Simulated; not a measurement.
# LuCl4, revPBE0: a self-consistent calculation at fixed positions

Program: an electronic-structure code (development build), plane waves with its own PAW datasets. The system is an isolated atom, molecule or cluster in a periodic box.

## Input

Lengths are in Å, energies in eV and positions fractional. Keys for the starting density, mixing and convergence are left out.

```yaml
crystal:
  lattice:
    - [14.094101, 0.0, 0.0]
    - [0.0, 13.958544, 0.0]
    - [0.0, 0.0, 14.209966]
  atoms:
    - { symbol: Lu, position: [0.498636459, 0.524176777, 0.509714028] }
    - { symbol: Cl, position: [0.409343443, 0.634262074, 0.356384219] }
    - { symbol: Cl, position: [0.565294686, 0.362803447, 0.441499504] }
    - { symbol: Cl, position: [0.35931399, 0.48891655, 0.643615781] }
    - { symbol: Cl, position: [0.64068601, 0.637196553, 0.580502215] }
kpoints:
  mp_grid: { grid: [1, 1, 1], shift: [0, 0, 0] }
magnetization:
  spin_polarized: true
scf:
  occupations: { method: fermi_dirac }
hamiltonian:
  pseudopotentials: { kind: paw }
  xc: revpbe0
basis:
  ecutwfc: 420
```

## Result

- Free energy: -19071.7037 eV per cell, -3814.3407 eV per atom (its zero depends on the PAW datasets)
- Valence electrons: 53
- k-points at the start of the run: 1
- Spin: collinear
- Total spin moment of the cell: about 1.0 μB

Electrons near each atom are the smooth valence density's integral over a sphere (radii in Å: Lu 1.40, Cl 1.28). The spheres may overlap, only waves up to 11 Å⁻¹ are summed, and the values aren't ionic charges. The spin moments are the program's own, from other spheres that don't overlap.

| Atom | Electrons | Spin moment, μB |
|---|---|---|
| Lu 1 | 22.47 | -0.01 |
| Cl 2 | 5.99 | 0.46 |
| Cl 3 | 6.17 | 0.02 |
| Cl 4 | 6.08 | 0.23 |
| Cl 5 | 6.10 | 0.19 |

Long-wave Fourier components of the smooth valence density, as its integral over the cell times exp(-iG·r), in electrons:

| h k l | d, Å | Re | Im |
|---|---|---|---|
| 0 0 1 | 14.210 | -44.9 | 2.38 |
| 1 0 0 | 14.094 | -44.8 | -1.08 |
| 0 1 0 | 13.959 | -44.0 | 8.15 |
| 1 0 1 | 10.007 | 38.6 | -1.68 |
| 1 0 -1 | 10.007 | 39.1 | -1.24 |
| 0 1 1 | 9.958 | 37.5 | -9.66 |
| 0 1 -1 | 9.958 | 38.1 | -2.20 |
| 1 1 0 | 9.918 | 38.2 | -3.31 |
| 1 -1 0 | 9.918 | 37.3 | 8.46 |
| 1 1 1 | 8.133 | -34.4 | 0.79 |
| 1 1 -1 | 8.133 | -32.0 | 7.18 |
| 1 -1 1 | 8.133 | -34.5 | 2.06 |
| 1 -1 -1 | 8.133 | -32.2 | -11.0 |
| 0 0 2 | 7.105 | 27.5 | -3.93 |

This state isn't known to be the ground state.
